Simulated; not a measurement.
# N2Y2, a composed functional: a self-consistent calculation at fixed positions

Program: an electronic-structure code (development build), plane waves with its own PAW datasets. The cell is strained, with displaced atoms. It was generated, and needn't be a real material.

## Input

Lengths are in Å, energies in eV and positions fractional. Keys for the starting density, mixing and convergence are left out.

```yaml
crystal:
  lattice:
    - [-2.382574, 0.077194, 2.34106]
    - [2.563128, -0.036835, 2.521614]
    - [-0.114028, 4.724692, 0.040359]
  atoms:
    - { symbol: "N", position: [0.009727, 0.018624, 0.997256] }
    - { symbol: "N", position: [0.490734, 0.495611, 0.49444] }
    - { symbol: "Y", position: [0.018887, 0.952843, 0.498431] }
    - { symbol: "Y", position: [0.488673, 0.493493, 0.980819] }
kpoints:
  mp_grid: { grid: [5, 5, 4], shift: [0.0, 0.0, 0.5] }
magnetization:
  spin_polarized: false
scf:
  occupations: { method: fermi_dirac }
  lower_state_search: "off"
hamiltonian:
  pseudopotentials: { kind: paw }
  xc: { exchange: r2scan, correlation: pbesol }
basis:
  ecutwfc: 500
```

## Result

- Free energy: -8512.8617 eV per cell, -2128.2154 eV per atom (its zero depends on the PAW datasets)
- Energy extrapolated to zero smearing: -8512.8616 eV per cell
- Valence electrons: 32
- k-points at the start of the run: 50
- Spin: not polarised

Electrons near each atom are the smooth valence density's integral over a sphere (radii in Å: N 1.02, Y 1.40). The spheres may overlap, only waves up to 11 Å⁻¹ are summed, and the values aren't ionic charges.

| Atom | Electrons |
|---|---|
| N 1 | 4.94 |
| N 2 | 4.95 |
| Y 3 | 9.09 |
| Y 4 | 9.08 |

Long-wave Fourier components of the smooth valence density, as its integral over the cell times exp(-iG·r), in electrons:

| h k l | d, Å | Re | Im |
|---|---|---|---|
| 0 0 1 | 4.720 | -0.06 | 0.78 |
| 0 1 0 | 3.595 | -0.30 | 1.00 |
| 1 0 0 | 3.337 | -0.03 | -1.60 |
| 0 1 -1 | 2.889 | -2.96 | -1.53 |
| 0 1 1 | 2.832 | -2.79 | -2.43 |
| 1 0 1 | 2.786 | -2.90 | -0.23 |
| 1 0 -1 | 2.668 | -2.80 | 0.65 |
| 1 -1 0 | 2.466 | 13.8 | -1.24 |
| 1 1 0 | 2.426 | 13.7 | 0.85 |
| 0 0 2 | 2.360 | 13.1 | 1.27 |
| 1 -1 1 | 2.230 | 0.24 | 1.90 |
| 1 1 1 | 2.175 | -0.06 | -0.53 |
| 1 -1 -1 | 2.143 | 0.28 | 1.11 |
| 1 1 -1 | 2.141 | -0.02 | -1.17 |

This state isn't known to be the ground state.
